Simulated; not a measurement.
# P2Au3K3Pd4Mg2Si2, PBE: a self-consistent calculation at fixed positions

Program: an electronic-structure code (development build), plane waves with its own PAW datasets. The cell is a stack of two films. It was generated, and needn't be a real material.

## Input

Lengths are in Å, energies in eV and positions fractional. Keys for the starting density, mixing and convergence are left out.

```yaml
crystal:
  lattice:
    - [6.119916, -0.11773, -0.002829]
    - [2.61906, 5.050446, 0.018275]
    - [-0.005755, 0.047954, 12.97892]
  atoms:
    - { symbol: P, position: [0.176998, 0.47798, 0.062548] }
    - { symbol: P, position: [0.511993, 0.804651, 0.356275] }
    - { symbol: Au, position: [0.681228, 0.927598, 0.489799] }
    - { symbol: Au, position: [0.174599, 0.963016, 0.486215] }
    - { symbol: Au, position: [0.673141, 0.461073, 0.478356] }
    - { symbol: K, position: [0.845648, 0.139764, 0.209827] }
    - { symbol: K, position: [0.49485, 0.804587, 0.076058] }
    - { symbol: K, position: [0.187419, 0.445921, 0.324489] }
    - { symbol: Pd, position: [0.917801, 0.605627, 0.870851] }
    - { symbol: Pd, position: [0.279223, 0.878164, 0.754814] }
    - { symbol: Pd, position: [0.656364, 0.217976, 0.653338] }
    - { symbol: Pd, position: [0.541646, 0.297733, 0.945439] }
    - { symbol: Mg, position: [0.232134, 0.700686, 0.9007] }
    - { symbol: Mg, position: [0.372271, 0.620099, 0.608229] }
    - { symbol: Si, position: [0.011947, 0.313273, 0.702075] }
    - { symbol: Si, position: [0.637631, 0.993083, 0.809323] }
kpoints:
  mp_grid: { grid: [4, 4, 2], shift: [0.5, 0.5, 0.0] }
magnetization:
  spin_polarized: false
scf:
  occupations: { method: fermi_dirac }
  lower_state_search: "off"
hamiltonian:
  pseudopotentials: { kind: paw }
  xc: pbe
basis:
  ecutwfc: 420
```

## Result

- Free energy: -78581.8053 eV per cell, -4911.3628 eV per atom (its zero depends on the PAW datasets)
- Energy extrapolated to zero smearing: -78581.6817 eV per cell
- Valence electrons: 194
- k-points at the start of the run: 16
- Spin: not polarised

Electrons near each atom are the smooth valence density's integral over a sphere (radii in Å: P 1.39, Au 1.40, K 1.40, Pd 1.40, Mg 1.40, Si 1.40). The spheres may overlap, only waves up to 11 Å⁻¹ are summed, and the values aren't ionic charges.

| Atom | Electrons |
|---|---|
| P 1 | 4.29 |
| P 2 | 4.73 |
| Au 3 | 17.92 |
| Au 4 | 17.81 |
| Au 5 | 18.00 |
| K 6 | 7.80 |
| K 7 | 7.86 |
| K 8 | 7.83 |
| Pd 9 | 17.34 |
| Pd 10 | 17.43 |
| Pd 11 | 17.42 |
| Pd 12 | 17.32 |
| Mg 13 | 9.75 |
| Mg 14 | 9.74 |
| Si 15 | 2.98 |
| Si 16 | 3.43 |

Long-wave Fourier components of the smooth valence density, as its integral over the cell times exp(-iG·r), in electrons:

| h k l | d, Å | Re | Im |
|---|---|---|---|
| 0 0 1 | 12.979 | -28.0 | 38.7 |
| 0 0 2 | 6.489 | 35.1 | 19.4 |
| 1 0 0 | 5.487 | -26.7 | 6.90 |
| 0 1 0 | 5.100 | 2.28 | 10.8 |
| 1 0 -1 | 5.061 | 2.82 | -6.03 |
| 1 0 1 | 5.046 | 13.2 | -20.8 |
| 1 1 0 | 5.001 | 30.8 | 1.98 |
| 0 1 1 | 4.759 | -29.9 | 0.56 |
| 0 1 -1 | 4.734 | -13.7 | 0.69 |
| 1 1 1 | 4.672 | -21.4 | 35.6 |
| 1 1 -1 | 4.661 | -11.2 | 5.91 |
| 0 0 3 | 4.326 | -25.6 | 6.15 |
| 1 0 -2 | 4.199 | -25.4 | 1.99 |
| 1 0 2 | 4.181 | -14.8 | 32.5 |

This state isn't known to be the ground state.
